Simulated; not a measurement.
# Bi2Ba2S7SeB2, PBE: a self-consistent calculation at fixed positions

Program: an electronic-structure code (development build), plane waves with its own PAW datasets. The cell is a crystal's, with a point defect. It was generated, and needn't be a real material.

## Input

Lengths are in Å, energies in eV and positions fractional. Keys for the starting density, mixing and convergence are left out.

```yaml
crystal:
  lattice:
    - [0.127873, 6.315725, 0.097154]
    - [7.544642, -3.004422, -0.12374]
    - [1.617895, -0.084052, -7.528881]
  atoms:
    - { symbol: Bi, position: [0.440426, 0.899451, 0.247104] }
    - { symbol: Bi, position: [0.543305, 0.096412, 0.735614] }
    - { symbol: Ba, position: [0.820807, 0.654944, 0.687827] }
    - { symbol: Ba, position: [0.182138, 0.369115, 0.305309] }
    - { symbol: S, position: [0.325899, 0.670724, 0.55942] }
    - { symbol: Se, position: [0.642417, 0.319938, 0.460541] }
    - { symbol: S, position: [0.978168, 0.926756, 0.331744] }
    - { symbol: S, position: [0.04198, 0.073528, 0.683589] }
    - { symbol: S, position: [0.613226, 0.731801, 0.065192] }
    - { symbol: S, position: [0.914141, 0.280627, 0.937596] }
    - { symbol: S, position: [0.404415, 0.287868, 0.937187] }
    - { symbol: S, position: [0.080588, 0.704622, 0.079233] }
    - { symbol: B, position: [0.884531, 0.801367, 0.148014] }
    - { symbol: B, position: [0.078964, 0.191657, 0.849304] }
kpoints:
  mp_grid: { grid: [3, 3, 3], shift: [0.5, 0.5, 0.5] }
magnetization:
  spin_polarized: true
scf:
  occupations: { method: fermi_dirac }
hamiltonian:
  pseudopotentials: { kind: paw }
  xc: pbe
total_charge: 1
basis:
  ecutwfc: 420
```

## Result

- Free energy: -48805.2888 eV per cell, -3486.0921 eV per atom (its zero depends on the PAW datasets)
- Energy extrapolated to zero smearing: -48805.1727 eV per cell
- Valence electrons: 113
- k-points at the start of the run: 14
- Spin: collinear, with every site's spin moment under 0.01 μB

Electrons near each atom are the smooth valence density's integral over a sphere (radii in Å: Bi 1.40, Ba 1.40, S 1.32, Se 1.40, B 1.15). The spheres may overlap, only waves up to 11 Å⁻¹ are summed, and the values aren't ionic charges.

| Atom | Electrons |
|---|---|
| Bi 1 | 12.61 |
| Bi 2 | 12.71 |
| Ba 3 | 7.31 |
| Ba 4 | 7.31 |
| S 5 | 5.15 |
| Se 6 | 15.09 |
| S 7 | 5.38 |
| S 8 | 5.54 |
| S 9 | 5.52 |
| S 10 | 5.54 |
| S 11 | 5.21 |
| S 12 | 5.44 |
| B 13 | 3.28 |
| B 14 | 3.39 |

Long-wave Fourier components of the smooth valence density, as its integral over the cell times exp(-iG·r), in electrons:

| h k l | d, Å | Re | Im |
|---|---|---|---|
| 0 0 1 | 7.510 | -8.69 | -2.19 |
| 0 1 0 | 7.417 | 9.36 | -7.79 |
| 0 1 1 | 5.977 | 18.4 | 10.4 |
| 1 0 0 | 5.905 | -14.2 | 5.94 |
| 1 -1 0 | 5.712 | -12.2 | -9.24 |
| 1 -1 -1 | 4.817 | -2.42 | 7.74 |
| 1 0 1 | 4.780 | -2.02 | -5.31 |
| 0 1 -1 | 4.777 | -9.39 | 6.41 |
| 1 0 -1 | 4.515 | 16.8 | -7.08 |
| 1 -1 1 | 4.317 | 12.7 | 11.3 |
| 1 1 0 | 3.982 | -1.76 | 3.23 |
| 1 -2 0 | 3.808 | -0.68 | -1.29 |
| 1 1 1 | 3.773 | -21.1 | -5.78 |
| 0 0 2 | 3.755 | -8.43 | 0.92 |

This state isn't known to be the ground state.
